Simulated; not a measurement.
# NaNi2Sb2, a composed functional: a self-consistent calculation at fixed positions

Program: an electronic-structure code (development build), plane waves with its own PAW datasets. The cell is a known structure type with other elements put in, at an estimated volume. It was generated, and needn't be a real material.

## Input

Lengths are in Å, energies in eV and positions fractional. Keys for the starting density, mixing and convergence are left out.

```yaml
crystal:
  lattice:
    - [3.853272, 0.0, 0.0]
    - [-1.926636, 3.337033, 0.0]
    - [-1.926636, 1.112341, 8.843153]
  atoms:
    - { symbol: Na, position: [0.0, 0.0, 0.0] }
    - { symbol: Ni, position: [0.2103, 0.7897, 0.6309] }
    - { symbol: Ni, position: [0.7897, 0.2103, 0.3691] }
    - { symbol: Sb, position: [0.4074, 0.5926, 0.2222] }
    - { symbol: Sb, position: [0.5926, 0.4074, 0.7778] }
kpoints:
  mp_grid: { grid: [4, 4, 1], shift: [0, 0, 0] }
magnetization:
  spin_polarized: false
scf:
  occupations: { method: fermi_dirac, width: 0.0302 }
hamiltonian:
  pseudopotentials: { kind: paw }
  xc:
    exchange: hjs_pbesol
    correlation: pbesol
    exx: { coeff: 0.19, omega: 0.297 }
basis:
  ecutwfc: 420
```

## Result

The hybrid ran on the mesh above. Its free energy and density were then corrected to a 5×5×2 mesh, by adding the change that a PBEsol run showed between the two meshes.

- Free energy: -25952.6410 eV per cell, -5190.5282 eV per atom (its zero depends on the PAW datasets)
- Valence electrons: 75
- k-points at the start of the run: 7
- Spin: not polarised

Electrons near each atom are the smooth valence density's integral over a sphere (radii in Å: Na 1.40, Ni 1.38, Sb 1.40). The spheres may overlap, only waves up to 11 Å⁻¹ are summed, and the values aren't ionic charges.

| Atom | Electrons |
|---|---|
| Na 1 | 8.42 |
| Ni 2 | 17.39 |
| Ni 3 | 17.39 |
| Sb 4 | 13.13 |
| Sb 5 | 13.13 |

Long-wave Fourier components of the smooth valence density, as its integral over the cell times exp(-iG·r), in electrons:

| h k l | d, Å | Re | Im |
|---|---|---|---|
| 0 0 1 | 8.843 | -10.2 | 0.00 |
| 0 0 2 | 4.422 | -16.3 | 0.00 |
| 1 0 0 | 3.311 | -2.15 | 0.00 |
| 1 -1 -1 | 3.311 | -2.16 | 0.00 |
| 0 1 0 | 3.311 | -2.15 | 0.00 |
| 0 1 1 | 3.236 | -10.6 | 0.00 |
| 1 0 -1 | 3.236 | -10.6 | 0.00 |
| 1 -1 0 | 3.236 | -10.5 | 0.00 |
| 0 1 -1 | 2.981 | 9.33 | 0.00 |
| 1 0 1 | 2.981 | 9.33 | 0.00 |
| 1 -1 -2 | 2.981 | 9.31 | 0.00 |
| 0 0 3 | 2.948 | 19.2 | 0.00 |
| 0 1 2 | 2.825 | 47.8 | 0.00 |
| 1 0 -2 | 2.825 | 47.8 | 0.00 |

This state isn't known to be the ground state.
